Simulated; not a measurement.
# Gd4Ni4, PBE: a self-consistent calculation at fixed positions

Program: an electronic-structure code (development build), plane waves with its own PAW datasets. The cell matches entry 1539780 of the Crystallography Open Database, at 1.015 times its volume per atom.

## Input

Lengths are in Å, energies in eV and positions fractional. Keys for the starting density, mixing and convergence are left out.

```yaml
crystal:
  lattice:
    - [1.89820407, 5.20775151, 0.0]
    - [1.89820407, -5.20775151, 0.0]
    - [0.0, 0.0, -8.48313329]
  atoms:
    - { symbol: Gd, position: [0.14, 0.86, 0.375], spin: 7.0 }
    - { symbol: Gd, position: [0.14, 0.86, 0.875], spin: 7.0 }
    - { symbol: Gd, position: [0.86, 0.14, 0.125], spin: 7.0 }
    - { symbol: Gd, position: [0.86, 0.14, 0.625], spin: 7.0 }
    - { symbol: Ni, position: [0.428, 0.572, 0.375], spin: 2.0 }
    - { symbol: Ni, position: [0.428, 0.572, 0.875], spin: 2.0 }
    - { symbol: Ni, position: [0.572, 0.428, 0.125], spin: 2.0 }
    - { symbol: Ni, position: [0.572, 0.428, 0.625], spin: 2.0 }
kpoints:
  mp_grid: { grid: [5, 5, 2], shift: [0.5, 0.5, 0.0] }
magnetization:
  spin_polarized: true
scf:
  occupations: { method: fermi_dirac }
hamiltonian:
  pseudopotentials: { kind: paw }
  xc: pbe
basis:
  ecutwfc: 420
```

## Result

- Free energy: -60691.1259 eV per cell, -7586.3907 eV per atom (its zero depends on the PAW datasets)
- Energy extrapolated to zero smearing: -60691.0133 eV per cell
- Valence electrons: 144
- k-points at the start of the run: 18
- Spin: collinear
- Total spin moment of the cell: about 29.0 μB

Electrons near each atom are the smooth valence density's integral over a sphere (radii in Å: Gd 1.40, Ni 1.38). The spheres may overlap, only waves up to 11 Å⁻¹ are summed, and the values aren't ionic charges. The spin moments are the program's own, from other spheres that don't overlap.

| Atom | Electrons | Spin moment, μB |
|---|---|---|
| Gd 1 | 15.69 | 7.00 |
| Gd 2 | 15.69 | 7.00 |
| Gd 3 | 15.69 | 7.00 |
| Gd 4 | 15.69 | 7.00 |
| Ni 5 | 17.60 | -0.03 |
| Ni 6 | 17.60 | -0.03 |
| Ni 7 | 17.60 | -0.03 |
| Ni 8 | 17.60 | -0.03 |

Long-wave Fourier components of the smooth valence density, as its integral over the cell times exp(-iG·r), in electrons:

| h k l | d, Å | Re | Im |
|---|---|---|---|
| 1 -1 0 | 5.208 | 29.4 | 0.00 |
| 0 1 0 | 3.567 | -22.6 | 0.00 |
| 1 0 0 | 3.567 | -22.6 | 0.00 |
| 1 -1 2 | 3.289 | -0.75 | 0.00 |
| 1 -1 -2 | 3.289 | 0.75 | 0.00 |
| 0 1 2 | 2.730 | -52.1 | 0.00 |
| 0 1 -2 | 2.730 | 52.1 | 0.00 |
| 1 0 2 | 2.730 | 52.1 | 0.00 |
| 1 0 -2 | 2.730 | -52.1 | 0.00 |
| 2 -2 0 | 2.604 | -46.0 | 0.00 |
| 1 -2 0 | 2.562 | -41.9 | 0.00 |
| 2 -1 0 | 2.562 | -41.9 | 0.00 |
| 2 -2 2 | 2.219 | -55.1 | 0.00 |
| 2 -2 -2 | 2.219 | 55.1 | 0.00 |

This state isn't known to be the ground state.
